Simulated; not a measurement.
# Be8O9, r2SCAN +U: a self-consistent calculation at fixed positions

Program: an electronic-structure code (development build), plane waves with its own PAW datasets. The cell is a slab in vacuum. It was generated, and needn't be a real material.

## Input

Lengths are in Å, energies in eV and positions fractional. Keys for the starting density, mixing and convergence are left out.

```yaml
crystal:
  lattice:
    - [8.00166336, 0.0, 0.0]
    - [-4.00083168, 6.92964374, 0.0]
    - [0.0, 0.0, 12.0]
  atoms:
    - { symbol: Be, position: [0.0, 0.333333333, 0.5] }
    - { symbol: Be, position: [0.991553086, 0.649772838, 0.5] }
    - { symbol: Be, position: [0.350227162, 0.008446914, 0.5] }
    - { symbol: Be, position: [0.333333333, 0.333333333, 0.5] }
    - { symbol: Be, position: [0.333333333, 0.666666667, 0.5] }
    - { symbol: Be, position: [0.666666667, 0.0, 0.5] }
    - { symbol: Be, position: [0.666666667, 0.333333333, 0.5] }
    - { symbol: Be, position: [0.666666667, 0.666666667, 0.5] }
    - { symbol: O, position: [0.111111111, 0.222222222, 0.5] }
    - { symbol: O, position: [0.111111111, 0.555555556, 0.5] }
    - { symbol: O, position: [0.111111111, 0.888888889, 0.5], spin: 1.0 }
    - { symbol: O, position: [0.444444444, 0.222222222, 0.5] }
    - { symbol: O, position: [0.444444444, 0.555555556, 0.5] }
    - { symbol: O, position: [0.444444444, 0.888888889, 0.5] }
    - { symbol: O, position: [0.777777778, 0.222222222, 0.5] }
    - { symbol: O, position: [0.777777778, 0.555555556, 0.5] }
    - { symbol: O, position: [0.777777778, 0.888888889, 0.5] }
kpoints:
  mp_grid: { grid: [3, 3, 1], shift: [0.0, 0.0, 0.0] }
magnetization:
  spin_polarized: true
scf:
  occupations: { method: fermi_dirac }
hamiltonian:
  pseudopotentials: { kind: paw }
  xc: r2scan
  hubbard:
    projectors: all-electron-ortho-atomic
    sites: [{ species: O, l: p, u_eff: 6.11 }]
basis:
  ecutwfc: 500
total_charge: -1
```

## Result

- Free energy: -5873.4289 eV per cell, -345.4958 eV per atom (its zero depends on the PAW datasets)
- Energy extrapolated to zero smearing: -5873.4289 eV per cell
- Valence electrons: 71
- k-points at the start of the run: 4
- Spin: collinear
- Total spin moment of the cell: about 1.0 μB

Electrons near each atom are the smooth valence density's integral over a sphere (radii in Å: Be 1.31, O 0.95). The spheres may overlap, only waves up to 11 Å⁻¹ are summed, and the values aren't ionic charges. The spin moments are the program's own, from other spheres that don't overlap.

| Atom | Electrons | Spin moment, μB |
|---|---|---|
| Be 1 | 4.76 | 0.00 |
| Be 2 | 4.78 | 0.00 |
| Be 3 | 4.78 | 0.00 |
| Be 4 | 4.78 | 0.00 |
| Be 5 | 4.73 | 0.00 |
| Be 6 | 4.76 | 0.00 |
| Be 7 | 4.79 | 0.00 |
| Be 8 | 4.78 | 0.00 |
| O 9 | 5.88 | 0.01 |
| O 10 | 6.04 | 0.01 |
| O 11 | 5.52 | 0.70 |
| O 12 | 6.04 | 0.00 |
| O 13 | 6.02 | 0.00 |
| O 14 | 6.04 | 0.01 |
| O 15 | 6.02 | 0.00 |
| O 16 | 6.04 | 0.00 |
| O 17 | 5.88 | 0.01 |

Long-wave Fourier components of the smooth valence density, as its integral over the cell times exp(-iG·r), in electrons:

| h k l | d, Å | Re | Im |
|---|---|---|---|
| 0 0 1 | 12.000 | -68.8 | 0.00 |
| 1 -1 0 | 6.930 | -0.99 | 0.57 |
| 1 0 0 | 6.930 | -1.31 | 0.37 |
| 0 1 0 | 6.930 | -1.31 | -0.37 |
| 1 -1 1 | 6.001 | 0.97 | -0.52 |
| 1 -1 -1 | 6.001 | 0.97 | -0.52 |
| 1 0 1 | 6.001 | 1.28 | -0.35 |
| 1 0 -1 | 6.001 | 1.28 | -0.35 |
| 0 1 1 | 6.001 | 1.28 | 0.35 |
| 0 1 -1 | 6.001 | 1.28 | 0.35 |
| 0 0 2 | 6.000 | 62.8 | 0.00 |
| 1 -1 2 | 4.536 | -0.92 | 0.42 |
| 1 -1 -2 | 4.536 | -0.92 | 0.42 |
| 0 1 2 | 4.536 | -1.16 | -0.31 |

This state isn't known to be the ground state.
